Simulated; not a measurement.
# Al4C3As, r2SCAN: a self-consistent calculation at fixed positions

Program: an electronic-structure code (development build), plane waves with its own PAW datasets. The cell is a crystal's, with a point defect. It was generated, and needn't be a real material.

## Input

Lengths are in Å, energies in eV and positions fractional. Keys for the starting density, mixing and convergence are left out.

```yaml
crystal:
  lattice:
    - [-0.030146, -1.910648, 3.109578]
    - [0.728098, -1.688259, -3.07113]
    - [9.380881, 0.048596, -0.060854]
  atoms:
    - { symbol: Al, position: [0.240965, 0.622828, 0.120395] }
    - { symbol: C, position: [0.234273, 0.451029, 0.32778] }
    - { symbol: Al, position: [0.879367, 0.789893, 0.38862] }
    - { symbol: Al, position: [0.747272, 0.449186, 0.895158] }
    - { symbol: C, position: [0.783956, 0.592007, 0.674082] }
    - { symbol: C, position: [0.011439, 0.070855, 0.01651] }
    - { symbol: Al, position: [0.137164, 0.230201, 0.599478] }
    - { symbol: As, position: [0.356835, 0.809641, 0.792588] }
kpoints:
  mp_grid: { grid: [6, 6, 2], shift: [0.5, 0.5, 0.0] }
magnetization:
  spin_polarized: false
scf:
  occupations: { method: fermi_dirac, width: 0.134 }
  lower_state_search: "off"
hamiltonian:
  pseudopotentials: { kind: paw }
  xc: r2scan
basis:
  ecutwfc: 500
```

## Result

- Free energy: -7773.2189 eV per cell, -971.6524 eV per atom (its zero depends on the PAW datasets)
- Energy extrapolated to zero smearing: -7773.1428 eV per cell
- Valence electrons: 39
- k-points at the start of the run: 36
- Spin: not polarised

Electrons near each atom are the smooth valence density's integral over a sphere (radii in Å: Al 1.40, C 1.06, As 1.40). The spheres may overlap, only waves up to 11 Å⁻¹ are summed, and the values aren't ionic charges.

| Atom | Electrons |
|---|---|
| Al 1 | 2.38 |
| C 2 | 3.79 |
| Al 3 | 2.22 |
| Al 4 | 3.04 |
| C 5 | 3.81 |
| C 6 | 3.63 |
| Al 7 | 2.44 |
| As 8 | 14.74 |

Long-wave Fourier components of the smooth valence density, as its integral over the cell times exp(-iG·r), in electrons:

| h k l | d, Å | Re | Im |
|---|---|---|---|
| 0 0 1 | 9.135 | 3.89 | 13.0 |
| 0 0 2 | 4.567 | -10.1 | 5.87 |
| 1 0 0 | 3.175 | -2.19 | -8.58 |
| 0 1 1 | 3.110 | -5.86 | 5.02 |
| 1 0 1 | 3.094 | 3.04 | -8.35 |
| 1 -1 0 | 3.086 | -5.77 | 3.90 |
| 1 -1 -1 | 3.051 | -3.69 | 10.7 |
| 0 1 0 | 3.047 | 0.85 | 9.16 |
| 0 0 3 | 3.045 | -0.23 | -7.68 |
| 1 0 -1 | 2.912 | -3.14 | 3.87 |
| 0 1 2 | 2.851 | -2.37 | -8.14 |
| 1 -1 1 | 2.811 | -0.29 | -7.41 |
| 1 0 2 | 2.736 | 13.3 | 2.63 |
| 1 -1 -2 | 2.734 | 13.0 | 3.62 |

This state isn't known to be the ground state.
